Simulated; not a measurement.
# O8Fe4P2, a composed functional: a self-consistent calculation at fixed positions

Program: an electronic-structure code (development build), plane waves with its own PAW datasets. The cell is a slab in vacuum. It was generated, and needn't be a real material.

## Input

Lengths are in Å, energies in eV and positions fractional. Keys for the starting density, mixing and convergence are left out.

```yaml
crystal:
  lattice:
    - [6.197003, 0.0, 0.0]
    - [3.169345, -5.450226, 0.0]
    - [0.0, 0.0, 16.576906]
  atoms:
    - { symbol: O, position: [0.336044, 0.350027, 0.066802] }
    - { symbol: O, position: [0.508813, 0.930867, 0.206219] }
    - { symbol: O, position: [0.299079, 0.781418, 0.061833] }
    - { symbol: O, position: [0.840641, 0.828374, 0.066082] }
    - { symbol: O, position: [0.797599, 0.334314, 0.063839] }
    - { symbol: O, position: [0.944804, 0.980106, 0.216821] }
    - { symbol: O, position: [0.553986, 0.438024, 0.196292] }
    - { symbol: O, position: [0.952913, 0.477352, 0.208726] }
    - { symbol: Fe, position: [0.650065, 0.654574, 0.135447], spin: 4.0 }
    - { symbol: Fe, position: [0.115064, 0.630929, 0.144106], spin: 4.0 }
    - { symbol: Fe, position: [0.645422, 0.158657, 0.134255], spin: 4.0 }
    - { symbol: Fe, position: [0.761528, 0.825294, 0.282691], spin: 4.0 }
    - { symbol: P, position: [0.140335, 0.157624, 0.011996] }
    - { symbol: P, position: [0.128994, 0.128651, 0.246606] }
kpoints:
  mp_grid: { grid: [4, 4, 1], shift: [0.5, 0.5, 0.0] }
magnetization:
  spin_polarized: true
scf:
  occupations: { method: fermi_dirac }
hamiltonian:
  pseudopotentials: { kind: paw }
  xc: { exchange: b88, correlation: lyp }
basis:
  ecutwfc: 420
```

## Result

- Free energy: -24015.7076 eV per cell, -1715.4077 eV per atom (its zero depends on the PAW datasets)
- Energy extrapolated to zero smearing: -24015.5862 eV per cell
- Valence electrons: 122
- k-points at the start of the run: 8
- Spin: collinear
- Total spin moment of the cell: about 8.0 μB

Electrons near each atom are the smooth valence density's integral over a sphere (radii in Å: O 0.95, Fe 1.40, P 1.39). The spheres may overlap, only waves up to 11 Å⁻¹ are summed, and the values aren't ionic charges. The spin moments are the program's own, from other spheres that don't overlap.

| Atom | Electrons | Spin moment, μB |
|---|---|---|
| O 1 | 5.48 | 0.04 |
| O 2 | 5.67 | 0.12 |
| O 3 | 5.40 | 0.19 |
| O 4 | 5.49 | 0.28 |
| O 5 | 5.51 | -0.02 |
| O 6 | 5.64 | 0.04 |
| O 7 | 5.58 | -0.01 |
| O 8 | 5.63 | 0.16 |
| Fe 9 | 15.62 | 3.35 |
| Fe 10 | 15.37 | 3.44 |
| Fe 11 | 15.66 | -3.09 |
| Fe 12 | 15.36 | 2.77 |
| P 13 | 3.80 | 0.01 |
| P 14 | 4.32 | -0.08 |

Long-wave Fourier components of the smooth valence density, as its integral over the cell times exp(-iG·r), in electrons:

| h k l | d, Å | Re | Im |
|---|---|---|---|
| 0 0 1 | 16.577 | 60.7 | -88.8 |
| 0 0 2 | 8.289 | -24.9 | -68.1 |
| 0 0 3 | 5.526 | -32.8 | -12.9 |
| 0 1 0 | 5.450 | -1.73 | 18.4 |
| 1 1 0 | 5.417 | -9.37 | 16.2 |
| 1 0 0 | 5.357 | -1.08 | 27.5 |
| 0 1 1 | 5.178 | 9.59 | 1.79 |
| 0 1 -1 | 5.178 | -26.0 | 1.89 |
| 1 1 1 | 5.149 | 19.0 | 17.0 |
| 1 1 -1 | 5.149 | -9.25 | -4.13 |
| 1 0 1 | 5.098 | 22.2 | 6.06 |
| 1 0 -1 | 5.098 | -29.1 | 4.20 |
| 0 1 2 | 4.554 | -1.14 | 0.89 |
| 0 1 -2 | 4.554 | -10.4 | -26.9 |

This state isn't known to be the ground state.
